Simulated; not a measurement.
# Pr6Ge4N4, r2SCAN: a self-consistent calculation at fixed positions

Program: an electronic-structure code (development build), plane waves with its own PAW datasets. The cell is a known structure type with other elements put in, at an estimated volume. It was generated, and needn't be a real material.

## Input

Lengths are in Å, energies in eV and positions fractional. Keys for the starting density, mixing and convergence are left out.

```yaml
crystal:
  lattice:
    - [9.086201, 0.0, 0.0]
    - [0.0, 3.906302, 0.0]
    - [-3.701762, 0.0, 8.972262]
  atoms:
    - { symbol: Pr, position: [0.3165, 0.25, 0.9442] }
    - { symbol: Pr, position: [0.6835, 0.75, 0.0558] }
    - { symbol: Pr, position: [0.5202, 0.25, 0.6701] }
    - { symbol: Pr, position: [0.4798, 0.75, 0.3299] }
    - { symbol: Pr, position: [0.1175, 0.25, 0.3522] }
    - { symbol: Pr, position: [0.8825, 0.75, 0.6478] }
    - { symbol: Ge, position: [0.758, 0.25, 0.3485] }
    - { symbol: Ge, position: [0.242, 0.75, 0.6515] }
    - { symbol: Ge, position: [0.9155, 0.25, 0.9441] }
    - { symbol: Ge, position: [0.0845, 0.75, 0.0559] }
    - { symbol: "N", position: [0.6804, 0.25, 0.5108] }
    - { symbol: "N", position: [0.3196, 0.75, 0.4892] }
    - { symbol: "N", position: [0.5733, 0.25, 0.1784] }
    - { symbol: "N", position: [0.4267, 0.75, 0.8216] }
kpoints:
  mp_grid: { grid: [2, 5, 2], shift: [0.0, 0.5, 0.0] }
magnetization:
  spin_polarized: false
scf:
  occupations: { method: fermi_dirac, width: 0.0856 }
hamiltonian:
  pseudopotentials: { kind: paw }
  xc: r2scan
basis:
  ecutwfc: 500
```

## Result

- Free energy: -60448.0525 eV per cell, -4317.7180 eV per atom (its zero depends on the PAW datasets)
- Energy extrapolated to zero smearing: -60447.3081 eV per cell
- Valence electrons: 154
- k-points at the start of the run: 12 (the crystal's symmetry wasn't imposed)
- Spin: not polarised

Electrons near each atom are the smooth valence density's integral over a sphere (radii in Å: Pr 1.40, Ge 1.40, N 1.02). The spheres may overlap, only waves up to 11 Å⁻¹ are summed, and the values aren't ionic charges.

| Atom | Electrons |
|---|---|
| Pr 1 | 10.36 |
| Pr 2 | 10.36 |
| Pr 3 | 10.39 |
| Pr 4 | 10.39 |
| Pr 5 | 10.32 |
| Pr 6 | 10.32 |
| Ge 7 | 13.49 |
| Ge 8 | 13.49 |
| Ge 9 | 12.99 |
| Ge 10 | 12.99 |
| N 11 | 4.79 |
| N 12 | 4.79 |
| N 13 | 4.85 |
| N 14 | 4.85 |

Long-wave Fourier components of the smooth valence density, as its integral over the cell times exp(-iG·r), in electrons:

| h k l | d, Å | Re | Im |
|---|---|---|---|
| 0 0 1 | 8.972 | 0.92 | 0.00 |
| 1 0 0 | 8.399 | -3.56 | 0.00 |
| 1 0 -1 | 7.791 | 0.66 | 0.00 |
| 1 0 1 | 5.219 | 24.9 | 0.00 |
| 1 0 -2 | 4.788 | 18.7 | 0.00 |
| 2 0 -1 | 4.523 | 37.1 | 0.00 |
| 0 0 2 | 4.486 | 12.5 | 0.00 |
| 2 0 0 | 4.200 | -5.42 | 0.00 |
| 2 0 -2 | 3.896 | 7.89 | 0.00 |
| 0 1 1 | 3.582 | -10.5 | 0.00 |
| 0 1 -1 | 3.582 | 10.5 | 0.00 |
| 1 1 0 | 3.542 | 22.2 | 0.00 |
| 1 -1 0 | 3.542 | -22.2 | 0.00 |
| 1 1 -1 | 3.492 | -4.12 | 0.00 |

This state isn't known to be the ground state.
